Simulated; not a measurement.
# Ru4Si4Tm2, PBE +U: a self-consistent calculation at fixed positions

Program: an electronic-structure code (development build), plane waves with its own PAW datasets. The cell is a known structure type with other elements put in, at an estimated volume. It was generated, and needn't be a real material.

## Input

Lengths are in Å, energies in eV and positions fractional. Keys for the starting density, mixing and convergence are left out.

```yaml
crystal:
  lattice:
    - [2.04599691, 6.13798971, -4.89663446]
    - [4.09199281, 0.0, 0.0]
    - [-2.04599691, 2.0459959, 4.89663446]
  atoms:
    - { symbol: Ru, position: [0.125, 0.25, 0.625], spin: 2.0 }
    - { symbol: Ru, position: [0.625, 0.25, 0.125], spin: 2.0 }
    - { symbol: Ru, position: [0.375, 0.75, 0.875], spin: 2.0 }
    - { symbol: Ru, position: [0.875, 0.75, 0.375], spin: 2.0 }
    - { symbol: Si, position: [0.315, 0.37, 0.055] }
    - { symbol: Si, position: [0.815, 0.37, 0.555] }
    - { symbol: Si, position: [0.185, 0.63, 0.445] }
    - { symbol: Si, position: [0.685, 0.63, 0.945] }
    - { symbol: Tm, position: [0.0, 0.0, 0.0], spin: 2.0 }
    - { symbol: Tm, position: [0.5, 0.0, 0.5], spin: 2.0 }
kpoints:
  mp_grid: { grid: [3, 5, 4], shift: [0.5, 0.5, 0.0] }
magnetization:
  spin_polarized: true
scf:
  occupations: { method: fermi_dirac }
hamiltonian:
  pseudopotentials: { kind: paw }
  xc: pbe
  hubbard:
    projectors: all-electron-ortho-atomic
    sites:
      - { species: Ru, l: d, u_eff: 2.53 }
      - { species: Tm, l: f, u_eff: 5.37 }
basis:
  ecutwfc: 420
```

## Result

- Free energy: -51878.3995 eV per cell, -5187.8399 eV per atom (its zero depends on the PAW datasets)
- Energy extrapolated to zero smearing: -51878.2495 eV per cell
- Valence electrons: 126
- k-points at the start of the run: 31 (the crystal's symmetry wasn't imposed)
- Spin: collinear
- Total spin moment of the cell: about 3.3 μB

Electrons near each atom are the smooth valence density's integral over a sphere (radii in Å: Ru 1.40, Si 1.40, Tm 1.40). The spheres may overlap, only waves up to 11 Å⁻¹ are summed, and the values aren't ionic charges. The spin moments are the program's own, from other spheres that don't overlap.

| Atom | Electrons | Spin moment, μB |
|---|---|---|
| Ru 1 | 15.60 | 0.01 |
| Ru 2 | 15.60 | 0.01 |
| Ru 3 | 15.60 | 0.01 |
| Ru 4 | 15.60 | 0.01 |
| Si 5 | 4.04 | 0.00 |
| Si 6 | 4.04 | 0.00 |
| Si 7 | 4.04 | 0.00 |
| Si 8 | 4.04 | 0.00 |
| Tm 9 | 20.74 | 1.64 |
| Tm 10 | 20.74 | 1.64 |

Long-wave Fourier components of the smooth valence density, as its integral over the cell times exp(-iG·r), in electrons:

| h k l | d, Å | Re | Im |
|---|---|---|---|
| 1 0 -1 | 4.897 | -14.7 | 0.00 |
| 1 1 -1 | 3.776 | 30.3 | 0.00 |
| 2 0 0 | 3.776 | 30.3 | 0.00 |
| 0 1 0 | 3.776 | 30.3 | 0.00 |
| 1 0 1 | 3.776 | 30.3 | 0.00 |
| 1 -1 1 | 2.893 | -3.01 | 0.00 |
| 2 1 0 | 2.893 | -3.01 | 0.00 |
| 2 1 -2 | 2.552 | 30.2 | 0.00 |
| 3 0 -1 | 2.552 | 30.2 | 0.00 |
| 1 -1 -1 | 2.552 | 30.2 | 0.00 |
| 0 0 2 | 2.552 | 30.2 | 0.00 |
| 3 1 -1 | 2.491 | 59.4 | 0.00 |
| 0 1 -2 | 2.491 | 59.4 | 0.00 |
| 2 -1 0 | 2.491 | 59.4 | 0.00 |

This state isn't known to be the ground state. An open f shell has many self-consistent states, and a run often ends in a higher one.
